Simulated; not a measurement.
# Tl2BGeBa4, a composed functional: a self-consistent calculation at fixed positions

Program: an electronic-structure code (development build), plane waves with its own PAW datasets. The cell is a known structure type with other elements put in, at an estimated volume. It was generated, and needn't be a real material.

## Input

Lengths are in Å, energies in eV and positions fractional. Keys for the starting density, mixing and convergence are left out.

```yaml
crystal:
  lattice:
    - [-4.152686, 4.152686, 3.50619]
    - [4.152686, -4.152686, 3.50619]
    - [4.152686, 4.152686, -3.50619]
  atoms:
    - { symbol: Tl, position: [0.5, 0.0, 0.5] }
    - { symbol: Tl, position: [0.0, 0.5, 0.5] }
    - { symbol: B, position: [0.5, 0.5, 0.0] }
    - { symbol: Ge, position: [0.0, 0.0, 0.0] }
    - { symbol: Ba, position: [0.94972, 0.94972, 0.34988] }
    - { symbol: Ba, position: [0.05028, 0.40016, 0.0] }
    - { symbol: Ba, position: [0.59984, 0.59984, 0.65012] }
    - { symbol: Ba, position: [0.40016, 0.05028, 0.0] }
kpoints:
  mp_grid: { grid: [4, 4, 3], shift: [0.5, 0.5, 0.0] }
magnetization:
  spin_polarized: false
scf:
  occupations: { method: gaussian, width: 0.0227 }
  lower_state_search: "off"
hamiltonian:
  pseudopotentials: { kind: paw }
  xc:
    exchange: { pbe: { weight: 1.0, kappa: 1.046, mu: 0.1136 } }
    correlation: lyp
basis:
  ecutwfc: 420
```

## Result

- Free energy: -50239.1071 eV per cell, -6279.8884 eV per atom (its zero depends on the PAW datasets)
- Energy extrapolated to zero smearing: -50239.1053 eV per cell
- Valence electrons: 83
- k-points at the start of the run: 16
- Spin: not polarised

Electrons near each atom are the smooth valence density's integral over a sphere (radii in Å: Tl 1.40, B 1.15, Ge 1.40, Ba 1.40). The spheres may overlap, only waves up to 11 Å⁻¹ are summed, and the values aren't ionic charges.

| Atom | Electrons |
|---|---|
| Tl 1 | 11.36 |
| Tl 2 | 11.36 |
| B 3 | 2.30 |
| Ge 4 | 13.44 |
| Ba 5 | 7.55 |
| Ba 6 | 7.55 |
| Ba 7 | 7.55 |
| Ba 8 | 7.55 |

Long-wave Fourier components of the smooth valence density, as its integral over the cell times exp(-iG·r), in electrons:

| h k l | d, Å | Re | Im |
|---|---|---|---|
| 1 -1 0 | 5.873 | -0.41 | 0.00 |
| 0 0 1 | 5.873 | -0.40 | 0.00 |
| 0 1 0 | 5.358 | 11.9 | 0.00 |
| 0 1 -1 | 5.358 | 11.9 | 0.00 |
| 1 0 0 | 5.358 | 11.9 | 0.00 |
| 1 0 -1 | 5.358 | 11.9 | 0.00 |
| 1 -1 -1 | 4.153 | 19.0 | 0.00 |
| 1 -1 1 | 4.153 | 19.0 | 0.00 |
| 1 1 -1 | 3.506 | 11.5 | 0.00 |
| 2 -1 0 | 3.282 | 8.07 | 11.3 |
| 2 -1 -1 | 3.282 | 8.08 | 11.3 |
| 0 1 1 | 3.282 | 8.08 | -11.3 |
| 0 1 -2 | 3.282 | 8.08 | -11.3 |
| 1 0 1 | 3.282 | 8.08 | -11.3 |

This state isn't known to be the ground state.
